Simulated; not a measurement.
# NiAgO2, a composed functional: a self-consistent calculation at fixed positions

Program: an electronic-structure code (development build), plane waves with its own PAW datasets. The cell is strained, with displaced atoms. It was generated, and needn't be a real material.

## Input

Lengths are in Å, energies in eV and positions fractional. Keys for the starting density, mixing and convergence are left out.

```yaml
crystal:
  lattice:
    - [2.904741, 0.065646, -0.018911]
    - [-1.395519, 2.507289, -0.000636]
    - [-0.077301, -1.717682, 6.1403]
  atoms:
    - { symbol: Ni, position: [0.544096, 0.960576, 0.514157] }
    - { symbol: Ag, position: [0.035582, 0.014725, 0.990798] }
    - { symbol: O, position: [0.102041, 0.261719, 0.337903] }
    - { symbol: O, position: [0.888038, 0.821697, 0.672276] }
kpoints:
  mp_grid: { grid: [7, 7, 3], shift: [0.0, 0.0, 0.0] }
magnetization:
  spin_polarized: false
scf:
  occupations: { method: gaussian, width: 0.1702 }
  lower_state_search: "off"
hamiltonian:
  pseudopotentials: { kind: paw }
  xc: { exchange: r2scan, correlation: pbesol }
basis:
  ecutwfc: 500
```

## Result

- Free energy: -14598.7206 eV per cell, -3649.6802 eV per atom (its zero depends on the PAW datasets)
- Energy extrapolated to zero smearing: -14598.7000 eV per cell
- Valence electrons: 49
- k-points at the start of the run: 74
- Spin: not polarised

Electrons near each atom are the smooth valence density's integral over a sphere (radii in Å: Ni 1.38, Ag 1.40, O 0.95). The spheres may overlap, only waves up to 11 Å⁻¹ are summed, and the values aren't ionic charges.

| Atom | Electrons |
|---|---|
| Ni 1 | 18.75 |
| Ag 2 | 18.26 |
| O 3 | 5.67 |
| O 4 | 5.87 |

Long-wave Fourier components of the smooth valence density, as its integral over the cell times exp(-iG·r), in electrons:

| h k l | d, Å | Re | Im |
|---|---|---|---|
| 0 0 1 | 6.133 | -5.09 | 2.60 |
| 0 0 2 | 3.067 | 21.6 | -0.61 |
| 1 0 0 | 2.540 | 5.00 | 1.16 |
| 0 1 -1 | 2.517 | 4.96 | -7.06 |
| 1 0 -1 | 2.485 | 23.4 | -5.19 |
| 1 -1 0 | 2.453 | 5.61 | 6.31 |
| 0 1 0 | 2.442 | 23.6 | 1.61 |
| 1 -1 1 | 2.383 | 21.3 | -7.18 |
| 0 1 -2 | 2.229 | 13.4 | 4.01 |
| 1 0 1 | 2.229 | 13.7 | -5.67 |
| 1 -1 -1 | 2.184 | 13.4 | -8.56 |
| 1 0 -2 | 2.122 | -8.34 | -2.52 |
| 0 1 1 | 2.082 | -7.53 | -0.28 |
| 1 -1 2 | 2.045 | -5.21 | 5.46 |

This state isn't known to be the ground state.
